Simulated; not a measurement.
# Ni4Ge2O8, PBE: a self-consistent calculation at fixed positions

Program: an electronic-structure code (development build), plane waves with its own PAW datasets. The cell is a known structure type with other elements put in, then strained and with its atoms displaced. It was generated, and needn't be a real material.

## Input

Lengths are in Å, energies in eV and positions fractional. Keys for the starting density, mixing and convergence are left out.

```yaml
crystal:
  lattice:
    - [-0.030798, 5.61846, 0.082803]
    - [5.313689, -0.030798, -0.020202]
    - [2.658413, 2.724286, -4.621795]
  atoms:
    - { symbol: Ni, position: [0.846817, 0.606965, 0.773596] }
    - { symbol: Ni, position: [0.331655, 0.572427, 0.265541] }
    - { symbol: Ni, position: [0.423717, 0.672737, 0.695394] }
    - { symbol: Ni, position: [0.372678, 0.124848, 0.269677] }
    - { symbol: Ge, position: [0.9841, 0.012991, 0.961081] }
    - { symbol: Ge, position: [0.78274, 0.269648, 0.441075] }
    - { symbol: O, position: [0.606638, 0.377448, 0.277774] }
    - { symbol: O, position: [0.103558, 0.389429, 0.816266] }
    - { symbol: O, position: [0.13046, 0.384692, 0.251108] }
    - { symbol: O, position: [0.142868, 0.822742, 0.757506] }
    - { symbol: O, position: [0.130797, 0.941479, 0.196297] }
    - { symbol: O, position: [0.636849, 0.396946, 0.715554] }
    - { symbol: O, position: [0.614437, 0.864482, 0.23887] }
    - { symbol: O, position: [0.604515, 0.844649, 0.733085] }
kpoints:
  mp_grid: { grid: [4, 4, 4], shift: [0.5, 0.0, 0.5] }
magnetization:
  spin_polarized: false
scf:
  occupations: { method: fermi_dirac }
  lower_state_search: "off"
hamiltonian:
  pseudopotentials: { kind: paw }
  xc: pbe
basis:
  ecutwfc: 420
```

## Result

- Free energy: -36475.1158 eV per cell, -2605.3654 eV per atom (its zero depends on the PAW datasets)
- Energy extrapolated to zero smearing: -36474.9380 eV per cell
- Valence electrons: 148
- k-points at the start of the run: 32
- Spin: not polarised

Electrons near each atom are the smooth valence density's integral over a sphere (radii in Å: Ni 1.38, Ge 1.40, O 0.95). The spheres may overlap, only waves up to 11 Å⁻¹ are summed, and the values aren't ionic charges.

| Atom | Electrons |
|---|---|
| Ni 1 | 18.40 |
| Ni 2 | 18.94 |
| Ni 3 | 19.91 |
| Ni 4 | 18.14 |
| Ge 5 | 14.23 |
| Ge 6 | 14.82 |
| O 7 | 5.93 |
| O 8 | 5.77 |
| O 9 | 6.05 |
| O 10 | 5.77 |
| O 11 | 5.66 |
| O 12 | 5.71 |
| O 13 | 5.69 |
| O 14 | 5.98 |

Long-wave Fourier components of the smooth valence density, as its integral over the cell times exp(-iG·r), in electrons:

| h k l | d, Å | Re | Im |
|---|---|---|---|
| 1 0 0 | 4.872 | -11.0 | -8.08 |
| 1 0 1 | 4.746 | -6.24 | 10.3 |
| 0 0 1 | 4.652 | -4.06 | -2.57 |
| 0 1 1 | 4.628 | -20.2 | -8.06 |
| 0 1 0 | 4.600 | -14.9 | 8.35 |
| 1 -1 0 | 3.881 | 1.75 | 3.43 |
| 1 1 1 | 3.838 | 12.4 | 4.24 |
| 1 -1 -1 | 3.019 | 16.6 | -4.84 |
| 1 1 0 | 2.983 | 13.7 | -10.2 |
| 1 -1 1 | 2.943 | 18.7 | -2.11 |
| 1 1 2 | 2.939 | 15.8 | -2.81 |
| 2 0 1 | 2.808 | 16.5 | 6.97 |
| 1 0 -1 | 2.749 | 40.3 | -18.8 |
| 0 1 2 | 2.687 | 40.8 | -22.8 |

This state isn't known to be the ground state.
